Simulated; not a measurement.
# Hg4Br4S4Cu4, r2SCAN: a self-consistent calculation at fixed positions

Program: an electronic-structure code (development build), plane waves with its own PAW datasets. The cell is a slab in vacuum. It was generated, and needn't be a real material.

## Input

Lengths are in Å, energies in eV and positions fractional. Keys for the starting density, mixing and convergence are left out.

```yaml
crystal:
  lattice:
    - [10.050405, 0.0, 0.0]
    - [-0.002347, -4.152165, 0.0]
    - [0.0, 0.0, 24.54933262]
  atoms:
    - { symbol: Hg, position: [0.255682, 0.496856, 0.35677149] }
    - { symbol: Hg, position: [0.744633, 0.478619, 0.56349585] }
    - { symbol: Br, position: [0.253869, 0.996051, 0.63506482] }
    - { symbol: Br, position: [0.744383, 0.006024, 0.65375841] }
    - { symbol: Hg, position: [0.501669, 0.496167, 0.45836851] }
    - { symbol: Hg, position: [0.99613, 0.493577, 0.46207928] }
    - { symbol: S, position: [0.487367, 0.486366, 0.36350514] }
    - { symbol: S, position: [0.51835, 0.498214, 0.55392044] }
    - { symbol: S, position: [0.984699, 0.500822, 0.55327123] }
    - { symbol: S, position: [0.014582, 0.503496, 0.35955694] }
    - { symbol: Br, position: [0.248895, 0.993328, 0.46947911] }
    - { symbol: Br, position: [0.745932, 0.003026, 0.44466716] }
    - { symbol: Cu, position: [0.567235, 0.992422, 0.34659096] }
    - { symbol: Cu, position: [0.426386, 0.993517, 0.56890055] }
    - { symbol: Cu, position: [0.074117, 0.983641, 0.56957622] }
    - { symbol: Cu, position: [0.925581, 0.997372, 0.34624159] }
kpoints:
  mp_grid: { grid: [2, 4, 1], shift: [0.0, 0.0, 0.0] }
magnetization:
  spin_polarized: false
scf:
  occupations: { method: fermi_dirac }
  lower_state_search: "off"
hamiltonian:
  pseudopotentials: { kind: paw }
  xc: r2scan
efield:
  axis: 3
  dipole_correction: true
basis:
  ecutwfc: 500
```

## Result

- Free energy: -96633.4618 eV per cell, -6039.5914 eV per atom (its zero depends on the PAW datasets)
- Energy extrapolated to zero smearing: -96633.4051 eV per cell
- Valence electrons: 208
- k-points at the start of the run: 6
- Spin: not polarised

Electrons near each atom are the smooth valence density's integral over a sphere (radii in Å: Hg 1.40, Br 1.40, S 1.32, Cu 1.40). The spheres may overlap, only waves up to 11 Å⁻¹ are summed, and the values aren't ionic charges.

| Atom | Electrons |
|---|---|
| Hg 1 | 18.63 |
| Hg 2 | 18.65 |
| Br 3 | 6.10 |
| Br 4 | 5.98 |
| Hg 5 | 18.65 |
| Hg 6 | 18.64 |
| S 7 | 5.57 |
| S 8 | 5.54 |
| S 9 | 5.55 |
| S 10 | 5.41 |
| Br 11 | 6.05 |
| Br 12 | 6.04 |
| Cu 13 | 18.38 |
| Cu 14 | 18.48 |
| Cu 15 | 18.47 |
| Cu 16 | 18.34 |

Long-wave Fourier components of the smooth valence density, as its integral over the cell times exp(-iG·r), in electrons:

| h k l | d, Å | Re | Im |
|---|---|---|---|
| 0 0 1 | 24.549 | -165 | -30.6 |
| 0 0 2 | 12.275 | 69.0 | 27.9 |
| 1 0 0 | 10.050 | -2.18 | 0.33 |
| 1 0 1 | 9.301 | -1.05 | 0.60 |
| 1 0 -1 | 9.301 | 4.26 | -0.68 |
| 0 0 3 | 8.183 | 15.0 | 9.96 |
| 1 0 2 | 7.776 | 3.27 | -0.86 |
| 1 0 -2 | 7.776 | -3.60 | 1.34 |
| 1 0 3 | 6.346 | -3.61 | -1.31 |
| 1 0 -3 | 6.346 | 0.76 | -3.54 |
| 0 0 4 | 6.137 | -41.5 | -51.6 |
| 1 0 4 | 5.238 | 2.78 | 5.08 |
| 1 0 -4 | 5.238 | 2.13 | 6.14 |
| 2 0 0 | 5.025 | 38.7 | 0.70 |

This state isn't known to be the ground state.
